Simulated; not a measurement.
# Si2N2, PBE0: a self-consistent calculation at fixed positions

Program: an electronic-structure code (development build), plane waves with its own PAW datasets. The cell is a known structure type with other elements put in, at an estimated volume. It was generated, and needn't be a real material.

## Input

Lengths are in Å, energies in eV and positions fractional. Keys for the starting density, mixing and convergence are left out.

```yaml
crystal:
  lattice:
    - [3.92952, 0.0, 0.0]
    - [-1.96476, 3.403067, 0.0]
    - [0.0, 0.0, 5.540315]
  atoms:
    - { symbol: Si, position: [0.3333, 0.6667, 0.075] }
    - { symbol: Si, position: [0.6667, 0.3333, 0.925] }
    - { symbol: "N", position: [0.3333, 0.6667, 0.337963] }
    - { symbol: "N", position: [0.6667, 0.3333, 0.662037] }
kpoints:
  mp_grid: { grid: [4, 4, 2], shift: [0, 0, 0] }
magnetization:
  spin_polarized: false
scf:
  occupations: { method: fermi_dirac }
hamiltonian:
  pseudopotentials: { kind: paw }
  xc: pbe0
basis:
  ecutwfc: 420
```

## Result

The hybrid ran on the mesh above. Its free energy and density were then corrected to a 5×5×3 mesh, by adding the change that a PBE run showed between the two meshes.

- Free energy: -2030.6491 eV per cell, -507.6623 eV per atom (its zero depends on the PAW datasets)
- Valence electrons: 18
- k-points at the start of the run: 14
- Spin: not polarised

Electrons near each atom are the smooth valence density's integral over a sphere (radii in Å: Si 1.40, N 1.02). The spheres may overlap, only waves up to 11 Å⁻¹ are summed, and the values aren't ionic charges.

| Atom | Electrons |
|---|---|
| Si 1 | 4.85 |
| Si 2 | 4.85 |
| N 3 | 4.79 |
| N 4 | 4.79 |

Long-wave Fourier components of the smooth valence density, as its integral over the cell times exp(-iG·r), in electrons:

| h k l | d, Å | Re | Im |
|---|---|---|---|
| 0 0 1 | 5.540 | -0.29 | 0.00 |
| 0 1 0 | 3.403 | -5.14 | 0.00 |
| 1 0 0 | 3.403 | -5.14 | 0.00 |
| 1 -1 0 | 3.403 | -5.14 | 0.00 |
| 0 1 1 | 2.900 | 6.52 | 0.00 |
| 0 1 -1 | 2.900 | -4.82 | 0.00 |
| 1 0 1 | 2.900 | -4.82 | 0.00 |
| 1 0 -1 | 2.900 | 6.52 | 0.00 |
| 1 -1 1 | 2.900 | 6.52 | 0.00 |
| 1 -1 -1 | 2.900 | -4.82 | 0.00 |
| 0 0 2 | 2.770 | -2.03 | 0.00 |
| 0 1 2 | 2.148 | -1.97 | 0.00 |
| 0 1 -2 | 2.148 | 3.93 | 0.00 |
| 1 0 2 | 2.148 | 3.93 | 0.00 |

This state isn't known to be the ground state.
